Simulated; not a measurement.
# La2Co2O3Se2, a composed functional: a self-consistent calculation at fixed positions

Program: an electronic-structure code (development build), plane waves with its own PAW datasets. The cell matches entry 4103720 of the Crystallography Open Database, at 0.973 times its volume per atom.

## Input

Lengths are in Å, energies in eV and positions fractional. Keys for the starting density, mixing and convergence are left out.

```yaml
crystal:
  lattice:
    - [-2.01191941, 2.01191941, 9.1081247]
    - [2.01191941, -2.01191941, 9.1081247]
    - [2.01191941, 2.01191941, -9.1081247]
  atoms:
    - { symbol: La, position: [0.68344, 0.68344, 0.0] }
    - { symbol: La, position: [0.31656, 0.31656, 0.0] }
    - { symbol: Co, position: [0.0, 0.5, 0.5] }
    - { symbol: Co, position: [0.5, 0.0, 0.5] }
    - { symbol: O, position: [0.25, 0.75, 0.5] }
    - { symbol: O, position: [0.75, 0.25, 0.5] }
    - { symbol: O, position: [0.5, 0.5, 0.0] }
    - { symbol: Se, position: [0.09516, 0.09516, 0.0] }
    - { symbol: Se, position: [0.90484, 0.90484, 0.0] }
kpoints:
  mp_grid: { grid: [5, 5, 6], shift: [0.5, 0.5, 0.0] }
magnetization:
  spin_polarized: false
scf:
  occupations: { method: fermi_dirac }
  lower_state_search: "off"
hamiltonian:
  pseudopotentials: { kind: paw }
  xc:
    exchange: { pbe: { weight: 1.0, kappa: 0.635, mu: 0.2371 } }
    correlation: pbe
basis:
  ecutwfc: 420
```

## Result

- Free energy: -35445.4528 eV per cell, -3938.3836 eV per atom (its zero depends on the PAW datasets)
- Energy extrapolated to zero smearing: -35445.3201 eV per cell
- Valence electrons: 106
- k-points at the start of the run: 48
- Spin: not polarised

Electrons near each atom are the smooth valence density's integral over a sphere (radii in Å: La 1.40, Co 1.39, O 0.95, Se 1.40). The spheres may overlap, only waves up to 11 Å⁻¹ are summed, and the values aren't ionic charges.

| Atom | Electrons |
|---|---|
| La 1 | 8.30 |
| La 2 | 8.30 |
| Co 3 | 16.57 |
| Co 4 | 16.57 |
| O 5 | 5.74 |
| O 6 | 5.74 |
| O 7 | 5.64 |
| Se 8 | 15.07 |
| Se 9 | 15.07 |

Long-wave Fourier components of the smooth valence density, as its integral over the cell times exp(-iG·r), in electrons:

| h k l | d, Å | Re | Im |
|---|---|---|---|
| 1 1 -1 | 9.108 | 25.0 | 0.00 |
| 2 2 -2 | 4.554 | 24.6 | 0.00 |
| 0 1 0 | 3.929 | 11.0 | 0.00 |
| 0 1 -1 | 3.929 | 11.0 | 0.00 |
| 1 0 0 | 3.929 | 11.0 | 0.00 |
| 1 0 -1 | 3.929 | 11.0 | 0.00 |
| 2 1 -2 | 3.354 | -0.75 | 0.00 |
| 1 2 -2 | 3.354 | -0.75 | 0.00 |
| 1 2 -1 | 3.354 | -0.75 | 0.00 |
| 2 1 -1 | 3.354 | -0.75 | 0.00 |
| 3 3 -3 | 3.036 | 7.27 | 0.00 |
| 0 0 1 | 2.845 | -0.65 | 0.00 |
| 1 -1 0 | 2.845 | -0.65 | 0.00 |
| 0 2 -1 | 2.716 | -8.31 | 0.00 |

This state isn't known to be the ground state.
